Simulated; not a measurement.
# Ba2NaVBr6, PBEsol with spin-orbit coupling: a self-consistent calculation at fixed positions

Program: an electronic-structure code (development build), plane waves with its own PAW datasets. The cell is a known structure type with other elements put in, at an estimated volume. It was generated, and needn't be a real material.

## Input

Lengths are in Å, energies in eV and positions fractional. Keys for the starting density, mixing and convergence are left out.

```yaml
crystal:
  lattice:
    - [0.0, 5.290258, 5.290258]
    - [5.290258, 0.0, 5.290258]
    - [5.290258, 5.290258, 0.0]
  atoms:
    - { symbol: Ba, position: [0.25, 0.25, 0.25] }
    - { symbol: Ba, position: [0.75, 0.75, 0.75] }
    - { symbol: Na, position: [0.5, 0.5, 0.5] }
    - { symbol: V, position: [0.0, 0.0, 0.0] }
    - { symbol: Br, position: [0.23135, 0.76865, 0.76865] }
    - { symbol: Br, position: [0.76865, 0.23135, 0.76865] }
    - { symbol: Br, position: [0.76865, 0.23135, 0.23135] }
    - { symbol: Br, position: [0.23135, 0.76865, 0.23135] }
    - { symbol: Br, position: [0.76865, 0.76865, 0.23135] }
    - { symbol: Br, position: [0.23135, 0.23135, 0.76865] }
kpoints:
  mp_grid: { grid: [3, 3, 3], shift: [0.0, 0.0, 0.0] }
magnetization:
  noncollinear: true
  spin_orbit: true
scf:
  occupations: { method: fermi_dirac }
hamiltonian:
  pseudopotentials: { kind: paw_fr }
  xc: pbesol
basis:
  ecutwfc: 420
```

## Result

- Free energy: -32530.2165 eV per cell, -3253.0216 eV per atom (its zero depends on the PAW datasets)
- Energy extrapolated to zero smearing: -32530.0767 eV per cell
- Valence electrons: 84
- k-points at the start of the run: 4
- Spin: spinor wavefunctions, with every site's spin moment under 0.01 μB

Electrons near each atom are the smooth valence density's integral over a sphere (radii in Å: Ba 1.40, Na 1.40, V 1.40, Br 1.40). The spheres may overlap, only waves up to 11 Å⁻¹ are summed, and the values aren't ionic charges.

| Atom | Electrons |
|---|---|
| Ba 1 | 7.26 |
| Ba 2 | 7.26 |
| Na 3 | 8.32 |
| V 4 | 12.52 |
| Br 5 | 6.15 |
| Br 6 | 6.15 |
| Br 7 | 6.15 |
| Br 8 | 6.15 |
| Br 9 | 6.15 |
| Br 10 | 6.15 |

Long-wave Fourier components of the smooth valence density, as its integral over the cell times exp(-iG·r), in electrons:

| h k l | d, Å | Re | Im |
|---|---|---|---|
| 0 1 0 | 6.109 | 7.37 | 0.00 |
| 1 0 0 | 6.109 | 7.37 | 0.00 |
| 0 0 1 | 6.109 | 7.37 | 0.00 |
| 1 1 1 | 6.109 | 7.37 | 0.00 |
| 0 1 1 | 5.290 | 16.7 | 0.00 |
| 1 0 1 | 5.290 | 16.7 | 0.00 |
| 1 1 0 | 5.290 | 16.7 | 0.00 |
| 1 1 2 | 3.741 | 18.6 | 0.00 |
| 1 -1 0 | 3.741 | 18.6 | 0.00 |
| 0 1 -1 | 3.741 | 18.6 | 0.00 |
| 1 0 -1 | 3.741 | 18.6 | 0.00 |
| 1 2 1 | 3.741 | 18.6 | 0.00 |
| 2 1 1 | 3.741 | 18.6 | 0.00 |
| 0 2 1 | 3.190 | 1.29 | 0.00 |

A later search on this cell and these settings reached a state 64 meV per atom lower, so the state above isn't the ground state.
